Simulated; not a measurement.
# Zn8Ce8, r2SCAN: a self-consistent calculation at fixed positions

Program: an electronic-structure code (development build), plane waves with its own PAW datasets. The cell is a slab in vacuum. It was generated, and needn't be a real material.

## Input

Lengths are in Å, energies in eV and positions fractional. Keys for the starting density, mixing and convergence are left out.

```yaml
crystal:
  lattice:
    - [3.675702, 0.0, 0.0]
    - [-0.011665, 3.654442, 0.0]
    - [0.0, 0.0, 37.249252]
  atoms:
    - { symbol: Zn, position: [0.536137, 0.490493, 0.074309] }
    - { symbol: Zn, position: [0.435505, 0.489276, 0.173727] }
    - { symbol: Zn, position: [0.477859, 0.490715, 0.273421] }
    - { symbol: Zn, position: [0.469108, 0.530942, 0.36662] }
    - { symbol: Zn, position: [0.457133, 0.504257, 0.469454] }
    - { symbol: Zn, position: [0.460305, 0.488112, 0.572076] }
    - { symbol: Zn, position: [0.419943, 0.451091, 0.668239] }
    - { symbol: Zn, position: [0.380464, 0.468562, 0.768576] }
    - { symbol: Ce, position: [0.026752, 0.032931, 0.023565] }
    - { symbol: Ce, position: [0.946134, 0.952361, 0.123167] }
    - { symbol: Ce, position: [0.993443, 0.979752, 0.222773] }
    - { symbol: Ce, position: [0.95372, 0.96437, 0.322321] }
    - { symbol: Ce, position: [0.994808, 0.985602, 0.420977] }
    - { symbol: Ce, position: [0.96411, 0.943546, 0.51701] }
    - { symbol: Ce, position: [0.967554, 0.938364, 0.619525] }
    - { symbol: Ce, position: [0.930629, 0.949665, 0.719379] }
kpoints:
  mp_grid: { grid: [5, 5, 1], shift: [0.0, 0.0, 0.0] }
magnetization:
  spin_polarized: false
scf:
  occupations: { method: fermi_dirac }
  lower_state_search: standard
hamiltonian:
  pseudopotentials: { kind: paw }
  xc: r2scan
basis:
  ecutwfc: 500
```

## Result

- Free energy: -79323.2820 eV per cell, -4957.7051 eV per atom (its zero depends on the PAW datasets)
- Energy extrapolated to zero smearing: -79322.5177 eV per cell
- Valence electrons: 192
- k-points at the start of the run: 13
- Spin: not polarised

Electrons near each atom are the smooth valence density's integral over a sphere (radii in Å: Zn 1.40, Ce 1.40). The spheres may overlap, only waves up to 11 Å⁻¹ are summed, and the values aren't ionic charges.

| Atom | Electrons |
|---|---|
| Zn 1 | 11.28 |
| Zn 2 | 11.26 |
| Zn 3 | 11.25 |
| Zn 4 | 11.28 |
| Zn 5 | 11.32 |
| Zn 6 | 11.23 |
| Zn 7 | 11.25 |
| Zn 8 | 11.01 |
| Ce 9 | 9.29 |
| Ce 10 | 9.30 |
| Ce 11 | 9.31 |
| Ce 12 | 9.32 |
| Ce 13 | 9.30 |
| Ce 14 | 9.29 |
| Ce 15 | 9.33 |
| Ce 16 | 9.31 |

Long-wave Fourier components of the smooth valence density, as its integral over the cell times exp(-iG·r), in electrons:

| h k l | d, Å | Re | Im |
|---|---|---|---|
| 0 0 1 | 37.249 | -36.8 | -28.6 |
| 0 0 2 | 18.625 | -10.7 | -34.8 |
| 0 0 3 | 12.416 | 9.81 | -21.9 |
| 0 0 4 | 9.312 | 7.79 | -5.97 |
| 0 0 5 | 7.450 | -2.24 | -0.49 |
| 0 0 6 | 6.208 | -4.74 | -2.32 |
| 0 0 7 | 5.321 | -5.81 | -14.6 |
| 0 0 8 | 4.656 | 1.28 | -4.72 |
| 0 0 9 | 4.139 | 3.42 | -5.98 |
| 0 0 10 | 3.725 | -7.62 | 24.3 |
| 1 0 0 | 3.676 | -22.7 | -12.1 |
| 1 0 1 | 3.658 | 13.0 | 7.32 |
| 1 0 -1 | 3.658 | 1.96 | 1.70 |
| 0 1 0 | 3.654 | -27.8 | 4.54 |

This state isn't known to be the ground state.
